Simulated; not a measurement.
# Na6O5Pb, PBE: a self-consistent calculation at fixed positions

Program: an electronic-structure code (development build), plane waves with its own PAW datasets. The cell is strained, with displaced atoms. It was generated, and needn't be a real material.

## Input

Lengths are in Å, energies in eV and positions fractional. Keys for the starting density, mixing and convergence are left out.

```yaml
crystal:
  lattice:
    - [0.040578, 0.002558, 5.459347]
    - [3.871288, -3.754126, 2.756096]
    - [3.743264, 3.666681, -2.699696]
  atoms:
    - { symbol: Na, position: [0.323306, 0.985622, 0.605659] }
    - { symbol: Na, position: [0.295769, 0.422568, 0.01701] }
    - { symbol: Na, position: [0.711793, 0.001718, 0.442028] }
    - { symbol: Na, position: [0.701752, 0.592033, 0.016426] }
    - { symbol: O, position: [0.006603, 0.264649, 0.250146] }
    - { symbol: O, position: [0.257217, 0.722477, 0.263459] }
    - { symbol: O, position: [0.97707, 0.747739, 0.730134] }
    - { symbol: O, position: [0.719872, 0.281739, 0.722006] }
    - { symbol: O, position: [0.443073, 0.00421, 0.011792] }
    - { symbol: Na, position: [0.754947, 0.472899, 0.500556] }
    - { symbol: Na, position: [0.258732, 0.504771, 0.485502] }
    - { symbol: Pb, position: [0.04201, 0.990148, 0.992653] }
kpoints:
  mp_grid: { grid: [4, 4, 4], shift: [0.0, 0.0, 0.5] }
magnetization:
  spin_polarized: false
scf:
  occupations: { method: gaussian, width: 0.0231 }
  lower_state_search: "off"
hamiltonian:
  pseudopotentials: { kind: paw }
  xc: pbe
basis:
  ecutwfc: 420
```

## Result

- Free energy: -23662.3600 eV per cell, -1971.8633 eV per atom (its zero depends on the PAW datasets)
- Energy extrapolated to zero smearing: -23662.3600 eV per cell
- Valence electrons: 98
- k-points at the start of the run: 32
- Spin: not polarised

Electrons near each atom are the smooth valence density's integral over a sphere (radii in Å: Na 1.40, O 0.95, Pb 1.40). The spheres may overlap, only waves up to 11 Å⁻¹ are summed, and the values aren't ionic charges.

| Atom | Electrons |
|---|---|
| Na 1 | 8.50 |
| Na 2 | 8.60 |
| Na 3 | 8.78 |
| Na 4 | 8.59 |
| O 5 | 5.69 |
| O 6 | 5.74 |
| O 7 | 5.74 |
| O 8 | 5.71 |
| O 9 | 5.64 |
| Na 10 | 8.74 |
| Na 11 | 8.81 |
| Pb 12 | 12.63 |

Long-wave Fourier components of the smooth valence density, as the integral over the cell of the density times exp(-iG·r), in electrons:

| h k l | d, Å | Re | Im |
|---|---|---|---|
| 0 1 0 | 5.377 | 0.44 | 0.68 |
| 0 0 1 | 5.253 | 0.75 | -0.35 |
| 1 1 0 | 4.468 | 7.64 | -2.69 |
| 1 0 -1 | 4.405 | 9.90 | -5.71 |
| 1 0 0 | 4.400 | 4.31 | -3.49 |
| 1 1 -1 | 4.395 | 4.11 | -5.67 |
| 0 1 1 | 3.806 | 3.46 | 5.52 |
| 0 1 -1 | 3.711 | 4.46 | -2.71 |
| 1 2 0 | 2.915 | -5.26 | -3.17 |
| 1 -1 -1 | 2.881 | 0.61 | -3.45 |
| 1 1 1 | 2.876 | -1.24 | -4.65 |
| 1 2 -1 | 2.873 | 2.34 | -2.90 |
| 1 -1 0 | 2.859 | -2.22 | -3.21 |
| 1 0 -2 | 2.841 | -4.49 | -3.03 |

This state isn't known to be the ground state.
